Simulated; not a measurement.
# Co2Sn4, HSE06: a self-consistent calculation at fixed positions

Program: an electronic-structure code (development build), plane waves with its own PAW datasets. The cell is a known structure type with other elements put in, at an estimated volume. It was generated, and needn't be a real material.

## Input

Lengths are in Å, energies in eV and positions fractional. Keys for the starting density, mixing and convergence are left out.

```yaml
crystal:
  lattice:
    - [5.643759, 0.0, 0.0]
    - [0.0, 6.429305, 0.0]
    - [0.0, 0.0, 3.086553]
  atoms:
    - { symbol: Co, position: [0.0, 0.0, 0.0] }
    - { symbol: Co, position: [0.5, 0.5, 0.5] }
    - { symbol: Sn, position: [0.17, 0.3666, 0.0] }
    - { symbol: Sn, position: [0.83, 0.6334, 0.0] }
    - { symbol: Sn, position: [0.67, 0.1334, 0.5] }
    - { symbol: Sn, position: [0.33, 0.8666, 0.5] }
kpoints:
  mp_grid: { grid: [2, 2, 4], shift: [0, 0, 0] }
magnetization:
  spin_polarized: false
scf:
  occupations: { method: cold, width: 0.0358 }
hamiltonian:
  pseudopotentials: { kind: paw }
  xc: hse06
basis:
  ecutwfc: 420
```

## Result

The hybrid ran on the mesh above. Its free energy and density were then corrected to a 3×3×6 mesh, by adding the change that a PBE run showed between the two meshes.

- Free energy: -34359.2173 eV per cell, -5726.5362 eV per atom (its zero depends on the PAW datasets)
- Valence electrons: 90
- k-points at the start of the run: 12
- Spin: not polarised

Electrons near each atom are the smooth valence density's integral over a sphere (radii in Å: Co 1.39, Sn 1.40). The spheres may overlap, only waves up to 11 Å⁻¹ are summed, and the values aren't ionic charges.

| Atom | Electrons |
|---|---|
| Co 1 | 16.93 |
| Co 2 | 16.93 |
| Sn 3 | 12.47 |
| Sn 4 | 12.47 |
| Sn 5 | 12.47 |
| Sn 6 | 12.47 |

Long-wave Fourier components of the smooth valence density, as its integral over the cell times exp(-iG·r), in electrons:

| h k l | d, Å | Re | Im |
|---|---|---|---|
| 1 1 0 | 4.241 | 15.8 | 0.00 |
| 1 -1 0 | 4.241 | 15.8 | 0.00 |
| 0 2 0 | 3.215 | 22.6 | 0.00 |
| 2 0 0 | 2.822 | 8.02 | 0.00 |
| 1 2 0 | 2.793 | 26.5 | 0.00 |
| 1 -2 0 | 2.793 | -26.5 | 0.00 |
| 0 1 1 | 2.783 | 3.99 | 0.00 |
| 0 1 -1 | 2.783 | 3.99 | 0.00 |
| 1 0 1 | 2.708 | 38.4 | 0.00 |
| 1 0 -1 | 2.708 | 38.4 | 0.00 |
| 2 1 0 | 2.584 | -17.7 | 0.00 |
| 2 -1 0 | 2.584 | 17.7 | 0.00 |
| 1 1 1 | 2.496 | -17.7 | 0.00 |
| 1 1 -1 | 2.496 | -17.7 | 0.00 |

This state isn't known to be the ground state.
